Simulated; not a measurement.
# O2Be4H6, r2SCAN: a self-consistent calculation at fixed positions

Program: an electronic-structure code (development build), plane waves with its own PAW datasets. The cell is a known structure type with other elements put in, at an estimated volume. It was generated, and needn't be a real material.

## Input

Lengths are in Å, energies in eV and positions fractional. Keys for the starting density, mixing and convergence are left out.

```yaml
crystal:
  lattice:
    - [3.090558, 2.638488, 0.0]
    - [3.090558, -2.638488, 0.0]
    - [0.0, 0.0, -7.879499]
  atoms:
    - { symbol: O, position: [0.438, 0.562, 0.0974] }
    - { symbol: O, position: [0.562, 0.438, 0.5974] }
    - { symbol: Be, position: [0.0776, 0.9224, 0.8757] }
    - { symbol: Be, position: [0.9224, 0.0776, 0.3757] }
    - { symbol: Be, position: [0.2762, 0.7238, 0.0] }
    - { symbol: Be, position: [0.7238, 0.2762, 0.5] }
    - { symbol: H, position: [0.896, 0.104, 0.92] }
    - { symbol: H, position: [0.104, 0.896, 0.42] }
    - { symbol: H, position: [0.236, 0.062, 0.799] }
    - { symbol: H, position: [0.764, 0.938, 0.299] }
    - { symbol: H, position: [0.938, 0.764, 0.799] }
    - { symbol: H, position: [0.062, 0.236, 0.299] }
kpoints:
  mp_grid: { grid: [5, 5, 3], shift: [0.0, 0.0, 0.5] }
magnetization:
  spin_polarized: false
scf:
  occupations: { method: fermi_dirac }
  lower_state_search: "off"
hamiltonian:
  pseudopotentials: { kind: paw }
  xc: r2scan
basis:
  ecutwfc: 500
```

## Result

- Free energy: -1575.2181 eV per cell, -131.2682 eV per atom (its zero depends on the PAW datasets)
- Energy extrapolated to zero smearing: -1575.0814 eV per cell
- Valence electrons: 26
- k-points at the start of the run: 18
- Spin: not polarised

Electrons near each atom are the smooth valence density's integral over a sphere (radii in Å: O 0.95, Be 1.31, H 0.66). The spheres may overlap, only waves up to 11 Å⁻¹ are summed, and the values aren't ionic charges.

| Atom | Electrons |
|---|---|
| O 1 | 5.77 |
| O 2 | 5.77 |
| Be 3 | 3.61 |
| Be 4 | 3.61 |
| Be 5 | 4.86 |
| Be 6 | 4.86 |
| H 7 | 0.79 |
| H 8 | 0.79 |
| H 9 | 0.75 |
| H 10 | 0.75 |
| H 11 | 0.75 |
| H 12 | 0.75 |

Long-wave Fourier components of the smooth valence density, as its integral over the cell times exp(-iG·r), in electrons:

| h k l | d, Å | Re | Im |
|---|---|---|---|
| 0 1 0 | 4.013 | -5.29 | 0.00 |
| 1 0 0 | 4.013 | -5.29 | 0.00 |
| 0 0 2 | 3.940 | 3.31 | -4.38 |
| 0 1 1 | 3.576 | 1.06 | 4.41 |
| 0 1 -1 | 3.576 | -1.06 | 4.41 |
| 1 0 1 | 3.576 | -1.06 | -4.41 |
| 1 0 -1 | 3.576 | 1.06 | -4.41 |
| 1 1 0 | 3.091 | 12.1 | 0.00 |
| 0 1 2 | 2.812 | -3.40 | 10.4 |
| 0 1 -2 | 2.812 | -3.40 | -10.4 |
| 1 0 2 | 2.812 | -3.40 | 10.4 |
| 1 0 -2 | 2.812 | -3.40 | -10.4 |
| 1 -1 0 | 2.639 | 7.24 | 0.00 |
| 1 -1 1 | 2.502 | 5.32 | 4.91 |

This state isn't known to be the ground state.
